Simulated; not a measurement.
# Co2TiGe, r2SCAN: a self-consistent calculation at fixed positions

Program: an electronic-structure code (development build), plane waves with its own PAW datasets. The cell is a known structure type with other elements put in, at an estimated volume. It was generated, and needn't be a real material.

## Input

Lengths are in Å, energies in eV and positions fractional. Keys for the starting density, mixing and convergence are left out.

```yaml
crystal:
  lattice:
    - [0.0, 2.922752, 2.922752]
    - [2.922752, 0.0, 2.922752]
    - [2.922752, 2.922752, 0.0]
  atoms:
    - { symbol: Co, position: [0.25, 0.25, 0.25] }
    - { symbol: Co, position: [0.75, 0.75, 0.75] }
    - { symbol: Ti, position: [0.5, 0.5, 0.5] }
    - { symbol: Ge, position: [0.0, 0.0, 0.0] }
kpoints:
  mp_grid: { grid: [5, 5, 5], shift: [0.0, 0.0, 0.0] }
magnetization:
  spin_polarized: false
scf:
  occupations: { method: fermi_dirac }
  lower_state_search: "off"
hamiltonian:
  pseudopotentials: { kind: paw }
  xc: r2scan
basis:
  ecutwfc: 500
```

## Result

- Free energy: -17071.7452 eV per cell, -4267.9363 eV per atom (its zero depends on the PAW datasets)
- Energy extrapolated to zero smearing: -17071.6610 eV per cell
- Valence electrons: 60
- k-points at the start of the run: 10
- Spin: not polarised

Electrons near each atom are the smooth valence density's integral over a sphere (radii in Å: Co 1.39, Ti 1.40, Ge 1.40). The spheres may overlap, only waves up to 11 Å⁻¹ are summed, and the values aren't ionic charges.

| Atom | Electrons |
|---|---|
| Co 1 | 17.15 |
| Co 2 | 17.15 |
| Ti 3 | 11.38 |
| Ge 4 | 13.49 |

Long-wave Fourier components of the smooth valence density, as its integral over the cell times exp(-iG·r), in electrons:

| h k l | d, Å | Re | Im |
|---|---|---|---|
| 0 0 1 | 3.375 | 2.35 | 0.00 |
| 0 1 0 | 3.375 | 2.35 | 0.00 |
| 1 0 0 | 3.375 | 2.35 | 0.00 |
| 1 1 1 | 3.375 | 2.35 | 0.00 |
| 0 1 1 | 2.923 | -8.34 | 0.00 |
| 1 0 1 | 2.923 | -8.34 | 0.00 |
| 1 1 0 | 2.923 | -8.34 | 0.00 |
| 0 1 -1 | 2.067 | 32.1 | 0.00 |
| 1 0 -1 | 2.067 | 32.1 | 0.00 |
| 1 1 2 | 2.067 | 32.1 | 0.00 |
| 1 2 1 | 2.067 | 32.1 | 0.00 |
| 1 -1 0 | 2.067 | 32.1 | 0.00 |
| 2 1 1 | 2.067 | 32.1 | 0.00 |
| 0 1 2 | 1.762 | 2.55 | 0.00 |

This state isn't known to be the ground state.
